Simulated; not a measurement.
# BrI2NLi6, a composed functional: a self-consistent calculation at fixed positions

Program: an electronic-structure code (development build), plane waves with its own PAW datasets. The cell matches entry 4004106 of the Crystallography Open Database, at 1.048 times its volume per atom.

## Input

Lengths are in Å, energies in eV and positions fractional. Keys for the starting density, mixing and convergence are left out.

```yaml
crystal:
  lattice:
    - [0.0, 4.703479, 4.703479]
    - [4.703479, 0.0, 4.703479]
    - [4.703479, 4.703479, 0.0]
  atoms:
    - { symbol: Br, position: [0.0, 0.0, 0.0] }
    - { symbol: I, position: [0.75, 0.75, 0.75] }
    - { symbol: I, position: [0.25, 0.25, 0.25] }
    - { symbol: "N", position: [0.5, 0.5, 0.5] }
    - { symbol: Li, position: [0.6834, 0.3166, 0.6834] }
    - { symbol: Li, position: [0.6834, 0.3166, 0.3166] }
    - { symbol: Li, position: [0.3166, 0.6834, 0.3166] }
    - { symbol: Li, position: [0.3166, 0.6834, 0.6834] }
    - { symbol: Li, position: [0.6834, 0.6834, 0.3166] }
    - { symbol: Li, position: [0.3166, 0.3166, 0.6834] }
kpoints:
  mp_grid: { grid: [4, 4, 4], shift: [0.0, 0.0, 0.0] }
magnetization:
  spin_polarized: false
scf:
  occupations: { method: fermi_dirac, width: 0.1301 }
  lower_state_search: "off"
hamiltonian:
  pseudopotentials: { kind: paw }
  xc: { exchange: r2scan, correlation: pbe }
basis:
  ecutwfc: 500
```

## Result

- Free energy: -19473.2907 eV per cell, -1947.3291 eV per atom (its zero depends on the PAW datasets)
- Energy extrapolated to zero smearing: -19473.2907 eV per cell
- Valence electrons: 64
- k-points at the start of the run: 8
- Spin: not polarised

Electrons near each atom are the smooth valence density's integral over a sphere (radii in Å: Br 1.40, I 1.40, N 1.02, Li 1.40). The spheres may overlap, only waves up to 11 Å⁻¹ are summed, and the values aren't ionic charges.

| Atom | Electrons |
|---|---|
| Br 1 | 6.13 |
| I 2 | 15.11 |
| I 3 | 15.11 |
| N 4 | 5.18 |
| Li 5 | 3.38 |
| Li 6 | 3.38 |
| Li 7 | 3.38 |
| Li 8 | 3.38 |
| Li 9 | 3.38 |
| Li 10 | 3.38 |

Long-wave Fourier components of the smooth valence density, as its integral over the cell times exp(-iG·r), in electrons:

| h k l | d, Å | Re | Im |
|---|---|---|---|
| 0 0 1 | 5.431 | -5.31 | 0.00 |
| 0 1 0 | 5.431 | -5.31 | 0.00 |
| 1 0 0 | 5.431 | -5.31 | 0.00 |
| 1 1 1 | 5.431 | -5.31 | 0.00 |
| 0 1 1 | 4.704 | -11.2 | 0.00 |
| 1 0 1 | 4.704 | -11.2 | 0.00 |
| 1 1 0 | 4.704 | -11.2 | 0.00 |
| 1 2 1 | 3.326 | 28.5 | 0.00 |
| 2 1 1 | 3.326 | 28.5 | 0.00 |
| 0 1 -1 | 3.326 | 28.5 | 0.00 |
| 1 0 -1 | 3.326 | 28.5 | 0.00 |
| 1 1 2 | 3.326 | 28.5 | 0.00 |
| 1 -1 0 | 3.326 | 28.5 | 0.00 |
| 0 1 2 | 2.836 | -0.55 | 0.00 |

This state isn't known to be the ground state.
